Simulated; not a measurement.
# Si12N16, r2SCAN: a self-consistent calculation at fixed positions

Program: an electronic-structure code (development build), plane waves with its own PAW datasets. The cell is a slab in vacuum. It was generated, and needn't be a real material.

## Input

Lengths are in Å, energies in eV and positions fractional. Keys for the starting density, mixing and convergence are left out.

```yaml
crystal:
  lattice:
    - [7.501329, 0.0, 0.0]
    - [0.074827, 2.908135, 0.0]
    - [0.0, 0.0, 29.6020678]
  atoms:
    - { symbol: Si, position: [0.976623, 0.253805, 0.36844955] }
    - { symbol: Si, position: [0.448455, 0.26454, 0.58714123] }
    - { symbol: Si, position: [0.649397, 0.763743, 0.32384736] }
    - { symbol: Si, position: [0.13129, 0.682266, 0.54841482] }
    - { symbol: Si, position: [0.354759, 0.236615, 0.38033504] }
    - { symbol: Si, position: [0.849136, 0.233635, 0.59501696] }
    - { symbol: Si, position: [0.359958, 0.731054, 0.46770138] }
    - { symbol: Si, position: [0.854854, 0.711537, 0.68505446] }
    - { symbol: Si, position: [0.229892, 0.23161, 0.2871421] }
    - { symbol: Si, position: [0.679592, 0.233228, 0.50645503] }
    - { symbol: Si, position: [0.985252, 0.744628, 0.45742161] }
    - { symbol: Si, position: [0.470451, 0.709129, 0.67860737] }
    - { symbol: "N", position: [0.981892, 0.243873, 0.4223372] }
    - { symbol: "N", position: [0.463839, 0.196244, 0.64424713] }
    - { symbol: "N", position: [0.856654, 0.732419, 0.34989223] }
    - { symbol: "N", position: [0.335249, 0.714922, 0.57105378] }
    - { symbol: "N", position: [0.535365, 0.254733, 0.34330364] }
    - { symbol: "N", position: [0.017113, 0.210078, 0.56270662] }
    - { symbol: "N", position: [0.353779, 0.698101, 0.41074909] }
    - { symbol: "N", position: [0.849039, 0.745877, 0.63380845] }
    - { symbol: "N", position: [0.480019, 0.201559, 0.48224819] }
    - { symbol: "N", position: [0.955752, 0.211274, 0.70442826] }
    - { symbol: "N", position: [0.79437, 0.735309, 0.4927406] }
    - { symbol: "N", position: [0.271315, 0.700525, 0.70803545] }
    - { symbol: "N", position: [0.172615, 0.211277, 0.34255754] }
    - { symbol: "N", position: [0.665527, 0.200344, 0.56172896] }
    - { symbol: "N", position: [0.180716, 0.739122, 0.49294491] }
    - { symbol: "N", position: [0.640551, 0.688893, 0.7128579] }
kpoints:
  mp_grid: { grid: [3, 6, 1], shift: [0.5, 0.0, 0.0] }
magnetization:
  spin_polarized: false
scf:
  occupations: { method: fermi_dirac, width: 0.0771 }
  lower_state_search: "off"
hamiltonian:
  pseudopotentials: { kind: paw }
  xc: r2scan
efield:
  axis: 3
  dipole_correction: true
basis:
  ecutwfc: 500
```

## Result

- Free energy: -13839.1966 eV per cell, -494.2570 eV per atom (its zero depends on the PAW datasets)
- Energy extrapolated to zero smearing: -13839.1098 eV per cell
- Valence electrons: 128
- k-points at the start of the run: 10
- Spin: not polarised

Electrons near each atom are the smooth valence density's integral over a sphere (radii in Å: Si 1.40, N 1.02). The spheres may overlap, only waves up to 11 Å⁻¹ are summed, and the values aren't ionic charges.

| Atom | Electrons |
|---|---|
| Si 1 | 6.07 |
| Si 2 | 5.61 |
| Si 3 | 4.64 |
| Si 4 | 5.94 |
| Si 5 | 5.75 |
| Si 6 | 5.74 |
| Si 7 | 6.37 |
| Si 8 | 6.22 |
| Si 9 | 3.50 |
| Si 10 | 6.16 |
| Si 11 | 5.12 |
| Si 12 | 5.82 |
| N 13 | 5.42 |
| N 14 | 5.32 |
| N 15 | 5.28 |
| N 16 | 5.44 |
| N 17 | 5.29 |
| N 18 | 5.51 |
| N 19 | 5.47 |
| N 20 | 5.40 |
| N 21 | 5.42 |
| N 22 | 4.88 |
| N 23 | 5.36 |
| N 24 | 4.44 |
| N 25 | 5.44 |
| N 26 | 5.46 |
| N 27 | 5.55 |
| N 28 | 4.94 |

Long-wave Fourier components of the smooth valence density, as its integral over the cell times exp(-iG·r), in electrons:

| h k l | d, Å | Re | Im |
|---|---|---|---|
| 0 0 1 | 29.602 | -89.2 | 7.72 |
| 0 0 2 | 14.801 | 15.6 | -2.88 |
| 0 0 3 | 9.867 | 21.1 | -5.56 |
| 1 0 0 | 7.499 | -0.81 | -1.04 |
| 0 0 4 | 7.401 | -6.38 | 0.86 |
| 1 0 1 | 7.269 | -7.96 | -1.02 |
| 1 0 -1 | 7.269 | 7.69 | 4.05 |
| 1 0 2 | 6.689 | 9.89 | 0.87 |
| 1 0 -2 | 6.689 | -6.41 | -6.51 |
| 1 0 3 | 5.970 | -5.42 | 0.67 |
| 1 0 -3 | 5.970 | 1.67 | 6.53 |
| 0 0 5 | 5.920 | -15.8 | 13.3 |
| 1 0 4 | 5.267 | 0.91 | -0.98 |
| 1 0 -4 | 5.267 | -0.91 | -2.08 |

This state isn't known to be the ground state.
